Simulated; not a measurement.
# Mg4Pt2Si2, r2SCAN: a self-consistent calculation at fixed positions

Program: an electronic-structure code (development build), plane waves with its own PAW datasets. The cell is strained, with displaced atoms. It was generated, and needn't be a real material.

## Input

Lengths are in Å, energies in eV and positions fractional. Keys for the starting density, mixing and convergence are left out.

```yaml
crystal:
  lattice:
    - [2.145734, 3.74012, 0.040836]
    - [-2.082103, 3.703382, -0.007631]
    - [0.097321, 0.038494, 8.564246]
  atoms:
    - { symbol: Mg, position: [0.294129, 0.471899, 0.574798] }
    - { symbol: Mg, position: [0.634996, 0.638153, 0.052388] }
    - { symbol: Mg, position: [0.283506, 0.399689, 0.8668] }
    - { symbol: Mg, position: [0.649358, 0.651751, 0.44519] }
    - { symbol: Pt, position: [0.304215, 0.398814, 0.255481] }
    - { symbol: Pt, position: [0.705819, 0.662909, 0.736609] }
    - { symbol: Si, position: [0.922414, 0.084075, 0.269245] }
    - { symbol: Si, position: [0.967538, 0.01544, 0.757394] }
kpoints:
  mp_grid: { grid: [5, 5, 2], shift: [0.5, 0.5, 0.5] }
magnetization:
  spin_polarized: false
scf:
  occupations: { method: gaussian, width: 0.1721 }
  lower_state_search: "off"
hamiltonian:
  pseudopotentials: { kind: paw }
  xc: r2scan
basis:
  ecutwfc: 500
```

## Result

- Free energy: -34059.8141 eV per cell, -4257.4768 eV per atom (its zero depends on the PAW datasets)
- Energy extrapolated to zero smearing: -34059.8004 eV per cell
- Valence electrons: 84
- k-points at the start of the run: 25
- Spin: not polarised

Electrons near each atom are the smooth valence density's integral over a sphere (radii in Å: Mg 1.40, Pt 1.40, Si 1.40). The spheres may overlap, only waves up to 11 Å⁻¹ are summed, and the values aren't ionic charges.

| Atom | Electrons |
|---|---|
| Mg 1 | 9.37 |
| Mg 2 | 8.96 |
| Mg 3 | 9.41 |
| Mg 4 | 9.28 |
| Pt 5 | 17.21 |
| Pt 6 | 17.50 |
| Si 7 | 3.54 |
| Si 8 | 3.77 |

Long-wave Fourier components of the smooth valence density, as the integral over the cell of the density times exp(-iG·r), in electrons:

| h k l | d, Å | Re | Im |
|---|---|---|---|
| 0 0 1 | 8.562 | -4.31 | 4.98 |
| 0 0 2 | 4.281 | -15.3 | 1.04 |
| 1 1 0 | 3.721 | -15.0 | 2.81 |
| 1 0 0 | 3.703 | -18.0 | -1.57 |
| 0 1 0 | 3.649 | -37.1 | 8.61 |
| 1 0 1 | 3.429 | -9.58 | 2.46 |
| 1 1 1 | 3.424 | 6.25 | -7.47 |
| 1 1 -1 | 3.402 | -7.78 | 3.49 |
| 0 1 -1 | 3.375 | 13.1 | -1.51 |
| 1 0 -1 | 3.369 | 10.6 | -1.51 |
| 0 1 1 | 3.338 | -7.33 | -3.84 |
| 0 0 3 | 2.854 | -2.59 | -0.63 |
| 1 0 2 | 2.835 | 0.09 | 5.30 |
| 1 1 2 | 2.821 | 3.68 | -12.4 |

This state isn't known to be the ground state.
